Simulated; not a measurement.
# Mn3ZnN, LDA +U: a self-consistent calculation at fixed positions

Program: an electronic-structure code (development build), plane waves with its own PAW datasets. The cell is strained, with displaced atoms. It was generated, and needn't be a real material.

## Input

Lengths are in Å, energies in eV and positions fractional. Keys for the starting density, mixing and convergence are left out.

```yaml
crystal:
  lattice:
    - [4.006407, 0.013152, -0.012536]
    - [0.013152, 4.019596, 0.002978]
    - [-0.012536, 0.002978, 4.020681]
  atoms:
    - { symbol: Mn, position: [0.991134, 0.507267, 0.522933], spin: 3.15 }
    - { symbol: Mn, position: [0.504413, 0.993605, 0.513238], spin: -3.15 }
    - { symbol: Mn, position: [0.482451, 0.484241, 0.008154], spin: 3.15 }
    - { symbol: Zn, position: [0.022231, 0.014171, 0.998699], spin: 0.0 }
    - { symbol: "N", position: [0.509927, 0.518555, 0.505577], spin: 0.0 }
  symmetry: { detect: false, time_reversal: true }
kpoints:
  mp_grid: { grid: [5, 5, 5], shift: [0.0, 0.5, 0.5] }
magnetization:
  spin_polarized: true
scf:
  occupations: { method: fermi_dirac }
hamiltonian:
  pseudopotentials: { kind: paw }
  xc: lda
  hubbard:
    projectors: all-electron-ortho-atomic
    sites: [{ species: Mn, l: d, u_eff: 5.82 }]
    double_counting: amf
basis:
  ecutwfc: 420
```

## Result

- Free energy: -15150.2224 eV per cell, -3030.0445 eV per atom (its zero depends on the PAW datasets)
- Energy extrapolated to zero smearing: -15150.2045 eV per cell
- Valence electrons: 62
- k-points at the start of the run: 63
- Spin: collinear
- Total spin moment of the cell: about 0.6 μB

Electrons near each atom are the smooth valence density's integral over a sphere (radii in Å: Mn 1.40, Zn 1.40, N 1.02). The spheres may overlap, only waves up to 11 Å⁻¹ are summed, and the values aren't ionic charges. The spin moments are the program's own, from other spheres that don't overlap.

| Atom | Electrons | Spin moment, μB |
|---|---|---|
| Mn 1 | 14.67 | 0.29 |
| Mn 2 | 14.67 | -0.29 |
| Mn 3 | 14.62 | 0.42 |
| Zn 4 | 11.26 | 0.01 |
| N 5 | 5.12 | 0.05 |

Long-wave Fourier components of the smooth valence density, as its integral over the cell times exp(-iG·r), in electrons:

| h k l | d, Å | Re | Im |
|---|---|---|---|
| 0 0 1 | 4.021 | -6.18 | 2.34 |
| 0 1 0 | 4.019 | -6.24 | -0.54 |
| 1 0 0 | 4.006 | -6.32 | -1.42 |
| 1 1 0 | 2.847 | 0.80 | -0.59 |
| 1 0 -1 | 2.847 | 1.55 | -4.40 |
| 0 1 1 | 2.845 | 1.13 | -3.12 |
| 0 1 -1 | 2.841 | 1.42 | -2.85 |
| 1 0 1 | 2.829 | 1.21 | -2.22 |
| 1 -1 0 | 2.828 | 1.33 | -0.46 |
| 1 1 -1 | 2.327 | 29.8 | 3.10 |
| 1 1 1 | 2.320 | 30.1 | -1.40 |
| 1 -1 -1 | 2.319 | 30.1 | 2.12 |
| 1 -1 1 | 2.307 | 30.1 | -2.36 |
| 0 0 2 | 2.010 | 30.6 | -4.18 |

A later search on this cell and these settings reached a state 2.4 meV per atom lower, so the state above isn't the ground state.
